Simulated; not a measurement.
# As2Cu4, a composed functional: a self-consistent calculation at fixed positions

Program: an electronic-structure code (development build), plane waves with its own PAW datasets. The cell matches entry 1527863 of the Crystallography Open Database, at 1.005 times its volume per atom.

## Input

Lengths are in Å, energies in eV and positions fractional. Keys for the starting density, mixing and convergence are left out.

```yaml
crystal:
  lattice:
    - [3.794367, 0.0, 0.0]
    - [0.0, 3.794367, 0.0]
    - [0.0, 0.0, 5.951988]
  atoms:
    - { symbol: As, position: [0.0, 0.5, 0.709] }
    - { symbol: As, position: [0.5, 0.0, 0.291] }
    - { symbol: Cu, position: [0.0, 0.0, 0.0] }
    - { symbol: Cu, position: [0.5, 0.5, 0.0] }
    - { symbol: Cu, position: [0.0, 0.5, 0.303] }
    - { symbol: Cu, position: [0.5, 0.0, 0.697] }
kpoints:
  mp_grid: { grid: [3, 3, 2], shift: [0, 0, 0] }
magnetization:
  spin_polarized: false
scf:
  occupations: { method: fermi_dirac }
hamiltonian:
  pseudopotentials: { kind: paw }
  xc:
    exchange: hjs_pbesol
    correlation: pbesol
    exx: { coeff: 0.229, omega: 0.193 }
basis:
  ecutwfc: 420
```

## Result

The hybrid ran on the mesh above. Its free energy and density were then corrected to a 5×5×3 mesh, by adding the change that a PBEsol run showed between the two meshes.

- Free energy: -36040.4860 eV per cell, -6006.7477 eV per atom (its zero depends on the PAW datasets)
- Valence electrons: 106
- k-points at the start of the run: 6
- Spin: not polarised

Electrons near each atom are the smooth valence density's integral over a sphere (radii in Å: As 1.40, Cu 1.40). The spheres may overlap, only waves up to 11 Å⁻¹ are summed, and the values aren't ionic charges.

| Atom | Electrons |
|---|---|
| As 1 | 14.13 |
| As 2 | 14.13 |
| Cu 3 | 18.82 |
| Cu 4 | 18.82 |
| Cu 5 | 18.63 |
| Cu 6 | 18.63 |

Long-wave Fourier components of the smooth valence density, as its integral over the cell times exp(-iG·r), in electrons:

| h k l | d, Å | Re | Im |
|---|---|---|---|
| 0 0 1 | 5.952 | 16.9 | 0.00 |
| 0 1 1 | 3.200 | 0.00 | 8.19 |
| 0 1 -1 | 3.200 | 0.00 | -8.19 |
| 1 0 1 | 3.200 | 0.00 | -8.19 |
| 1 0 -1 | 3.200 | 0.00 | 8.19 |
| 0 0 2 | 2.976 | -11.1 | 0.00 |
| 1 1 0 | 2.683 | -18.5 | 0.00 |
| 1 -1 0 | 2.683 | -18.5 | 0.00 |
| 1 1 1 | 2.446 | 39.2 | 0.00 |
| 1 1 -1 | 2.446 | 39.2 | 0.00 |
| 1 -1 1 | 2.446 | 39.2 | 0.00 |
| 1 -1 -1 | 2.446 | 39.2 | 0.00 |
| 0 1 2 | 2.342 | 0.00 | -7.64 |
| 0 1 -2 | 2.342 | 0.00 | 7.64 |

This state isn't known to be the ground state.
